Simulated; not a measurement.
# Li4H4Rh, a composed functional: a self-consistent calculation at fixed positions

Program: an electronic-structure code (development build), plane waves with its own PAW datasets. The cell is strained, with displaced atoms. It was generated, and needn't be a real material.

## Input

Lengths are in Å, energies in eV and positions fractional. Keys for the starting density, mixing and convergence are left out.

```yaml
crystal:
  lattice:
    - [-0.028887, 0.046096, 4.055081]
    - [3.112494, -3.09263, 1.969768]
    - [3.208734, 3.159983, -2.014281]
  atoms:
    - { symbol: Li, position: [0.214035, 0.166504, 0.61194] }
    - { symbol: Li, position: [0.403681, 0.400535, 0.182954] }
    - { symbol: Li, position: [0.776208, 0.820751, 0.396739] }
    - { symbol: Li, position: [0.604892, 0.596178, 0.804291] }
    - { symbol: H, position: [0.279998, 0.787152, 0.349747] }
    - { symbol: H, position: [0.061698, 0.651237, 0.775017] }
    - { symbol: H, position: [0.706326, 0.228557, 0.635212] }
    - { symbol: H, position: [0.946531, 0.357528, 0.234381] }
    - { symbol: Rh, position: [0.009044, 0.00221, 0.990725] }
kpoints:
  mp_grid: { grid: [5, 4, 4], shift: [0.5, 0.5, 0.0] }
magnetization:
  spin_polarized: false
scf:
  occupations: { method: fermi_dirac, width: 0.1212 }
  lower_state_search: "off"
hamiltonian:
  pseudopotentials: { kind: paw }
  xc: { exchange: rpbe, correlation: pbe }
basis:
  ecutwfc: 420
```

## Result

- Free energy: -7299.0666 eV per cell, -811.0074 eV per atom (its zero depends on the PAW datasets)
- Energy extrapolated to zero smearing: -7299.0314 eV per cell
- Valence electrons: 33
- k-points at the start of the run: 40
- Spin: not polarised

Electrons near each atom are the smooth valence density's integral over a sphere (radii in Å: Li 1.40, H 0.66, Rh 1.40). The spheres may overlap, only waves up to 11 Å⁻¹ are summed, and the values aren't ionic charges.

| Atom | Electrons |
|---|---|
| Li 1 | 2.90 |
| Li 2 | 2.87 |
| Li 3 | 2.88 |
| Li 4 | 2.90 |
| H 5 | 0.66 |
| H 6 | 0.67 |
| H 7 | 0.66 |
| H 8 | 0.65 |
| Rh 9 | 16.25 |

Long-wave Fourier components of the smooth valence density, as its integral over the cell times exp(-iG·r), in electrons:

| h k l | d, Å | Re | Im |
|---|---|---|---|
| 0 0 1 | 4.509 | 11.1 | 0.92 |
| 0 1 0 | 4.413 | 11.4 | -0.13 |
| 1 0 0 | 3.445 | 10.4 | -0.62 |
| 1 0 -1 | 3.435 | 10.7 | -1.62 |
| 1 1 0 | 3.390 | 10.8 | -1.07 |
| 1 1 -1 | 3.374 | 10.4 | -1.27 |
| 0 1 1 | 3.160 | 8.42 | 0.44 |
| 0 1 -1 | 3.148 | 8.30 | -0.95 |
| 1 0 1 | 2.343 | 6.77 | -0.10 |
| 1 0 -2 | 2.334 | 12.4 | -1.48 |
| 1 -1 0 | 2.330 | 12.5 | -0.60 |
| 1 -1 -1 | 2.329 | 6.18 | -0.98 |
| 1 1 1 | 2.328 | 12.6 | 0.18 |
| 1 1 -2 | 2.312 | 6.40 | -0.97 |

This state isn't known to be the ground state.
